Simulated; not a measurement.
# Te6Mo5AgCr, PBE: a self-consistent calculation at fixed positions

Program: an electronic-structure code (development build), plane waves with its own PAW datasets. The cell is a crystal's, with a point defect. It was generated, and needn't be a real material.

## Input

Lengths are in Å, energies in eV and positions fractional. Keys for the starting density, mixing and convergence are left out.

```yaml
crystal:
  lattice:
    - [0.001606, 4.495222, -0.020682]
    - [8.46303, -2.244555, -0.026825]
    - [4.293608, 0.03764, -7.762034]
  atoms:
    - { symbol: Te, position: [0.873678, 0.785163, 0.641912] }
    - { symbol: Te, position: [0.152214, 0.237852, 0.385032] }
    - { symbol: Mo, position: [0.713381, 0.423786, 0.675508] }
    - { symbol: Mo, position: [0.260907, 0.594378, 0.308998] }
    - { symbol: Ag, position: [0.968433, 0.983465, 0.013078] }
    - { symbol: Cr, position: [0.850964, 0.703408, 0.378526] }
    - { symbol: Mo, position: [0.128111, 0.303387, 0.616909] }
    - { symbol: Te, position: [0.814944, 0.635934, 0.118569] }
    - { symbol: Te, position: [0.188702, 0.336355, 0.918907] }
    - { symbol: Te, position: [0.567012, 0.087376, 0.725518] }
    - { symbol: Te, position: [0.466016, 0.91633, 0.277771] }
    - { symbol: Mo, position: [0.721272, 0.375797, 0.410529] }
    - { symbol: Mo, position: [0.329642, 0.631195, 0.575398] }
kpoints:
  mp_grid: { grid: [4, 3, 3], shift: [0.0, 0.5, 0.0] }
magnetization:
  spin_polarized: false
scf:
  occupations: { method: fermi_dirac }
  lower_state_search: "off"
hamiltonian:
  pseudopotentials: { kind: paw }
  xc: pbe
basis:
  ecutwfc: 420
```

## Result

- Free energy: -77626.5031 eV per cell, -5971.2695 eV per atom (its zero depends on the PAW datasets)
- Energy extrapolated to zero smearing: -77626.4227 eV per cell
- Valence electrons: 199
- k-points at the start of the run: 19
- Spin: not polarised

Electrons near each atom are the smooth valence density's integral over a sphere (radii in Å: Te 1.40, Mo 1.40, Ag 1.40, Cr 1.40). The spheres may overlap, only waves up to 11 Å⁻¹ are summed, and the values aren't ionic charges.

| Atom | Electrons |
|---|---|
| Te 1 | 14.19 |
| Te 2 | 14.54 |
| Mo 3 | 13.04 |
| Mo 4 | 13.21 |
| Ag 5 | 18.12 |
| Cr 6 | 13.89 |
| Mo 7 | 13.38 |
| Te 8 | 14.47 |
| Te 9 | 14.20 |
| Te 10 | 14.36 |
| Te 11 | 14.34 |
| Mo 12 | 13.37 |
| Mo 13 | 13.06 |

Long-wave Fourier components of the smooth valence density, as its integral over the cell times exp(-iG·r), in electrons:

| h k l | d, Å | Re | Im |
|---|---|---|---|
| 0 0 1 | 7.743 | -35.0 | -4.49 |
| 0 1 1 | 7.465 | 53.9 | 3.44 |
| 0 1 0 | 7.388 | -17.3 | 1.92 |
| 0 1 2 | 4.431 | 17.0 | -7.94 |
| 0 1 -1 | 4.383 | 0.33 | -3.27 |
| 1 -1 0 | 4.305 | 19.4 | 2.52 |
| 1 0 0 | 4.296 | 21.0 | 6.60 |
| 0 2 1 | 4.232 | 19.6 | -0.03 |
| 1 0 1 | 4.022 | 7.58 | -1.59 |
| 1 -1 -1 | 3.996 | 18.8 | -1.37 |
| 0 0 2 | 3.871 | -2.32 | -2.51 |
| 0 2 2 | 3.733 | -16.3 | -1.58 |
| 0 2 0 | 3.694 | -10.7 | 3.53 |
| 1 -1 1 | 3.566 | 13.8 | 2.06 |

This state isn't known to be the ground state.
